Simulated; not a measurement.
# Co2O4, a composed functional: a self-consistent calculation at fixed positions

Program: an electronic-structure code (development build), plane waves with its own PAW datasets. The cell is a known structure type with other elements put in, at an estimated volume. It was generated, and needn't be a real material.

## Input

Lengths are in Å, energies in eV and positions fractional. Keys for the starting density, mixing and convergence are left out.

```yaml
crystal:
  lattice:
    - [4.312528, 0.0, 0.0]
    - [0.0, 4.312528, 0.0]
    - [0.0, 0.0, 3.051054]
  atoms:
    - { symbol: Co, position: [0.0, 0.0, 0.0], spin: 3.0 }
    - { symbol: Co, position: [0.5, 0.5, 0.5], spin: 3.0 }
    - { symbol: O, position: [0.3081, 0.3081, 0.0], spin: 0.0 }
    - { symbol: O, position: [0.1919, 0.8081, 0.5], spin: 0.0 }
    - { symbol: O, position: [0.6919, 0.6919, 0.0], spin: 0.0 }
    - { symbol: O, position: [0.8081, 0.1919, 0.5], spin: 0.0 }
kpoints:
  mp_grid: { grid: [4, 4, 6], shift: [0, 0, 0] }
magnetization:
  spin_polarized: true
scf:
  occupations: { method: fermi_dirac }
hamiltonian:
  pseudopotentials: { kind: paw }
  xc:
    exchange: pbe
    correlation: pbe
    exx: { coeff: 0.12, omega: 0.329 }
basis:
  ecutwfc: 420
```

## Result

- Free energy: -12514.2876 eV per cell, -2085.7146 eV per atom (its zero depends on the PAW datasets)
- Energy extrapolated to zero smearing: -12514.2649 eV per cell
- Valence electrons: 58
- k-points at the start of the run: 24
- Spin: collinear
- Total spin moment of the cell: about 2.1 μB

Electrons near each atom are the smooth valence density's integral over a sphere (radii in Å: Co 1.39, O 0.95). The spheres may overlap, only waves up to 11 Å⁻¹ are summed, and the values aren't ionic charges. The spin moments are the program's own, from other spheres that don't overlap.

| Atom | Electrons | Spin moment, μB |
|---|---|---|
| Co 1 | 17.67 | 0.65 |
| Co 2 | 17.67 | 0.65 |
| O 3 | 5.61 | 0.18 |
| O 4 | 5.61 | 0.18 |
| O 5 | 5.61 | 0.18 |
| O 6 | 5.61 | 0.18 |

Long-wave Fourier components of the smooth valence density, as the integral over the cell of the density times exp(-iG·r), in electrons:

| h k l | d, Å | Re | Im |
|---|---|---|---|
| 1 1 0 | 3.049 | 27.1 | 0.00 |
| 1 -1 0 | 3.049 | 27.1 | 0.00 |
| 0 1 1 | 2.491 | 16.8 | 0.00 |
| 0 1 -1 | 2.491 | 16.8 | 0.00 |
| 1 0 1 | 2.491 | 16.8 | 0.00 |
| 1 0 -1 | 2.491 | 16.8 | 0.00 |
| 1 1 1 | 2.157 | -11.4 | 0.00 |
| 1 1 -1 | 2.157 | -11.4 | 0.00 |
| 1 -1 1 | 2.157 | 11.4 | 0.00 |
| 1 -1 -1 | 2.157 | 11.4 | 0.00 |
| 0 2 0 | 2.156 | 10.5 | 0.00 |
| 2 0 0 | 2.156 | 10.5 | 0.00 |
| 1 2 0 | 1.929 | 7.06 | 0.00 |
| 1 -2 0 | 1.929 | -7.06 | 0.00 |

This state isn't known to be the ground state. A hybrid can settle in a wrong state on a partly filled d or f shell, so these values are doubtful.
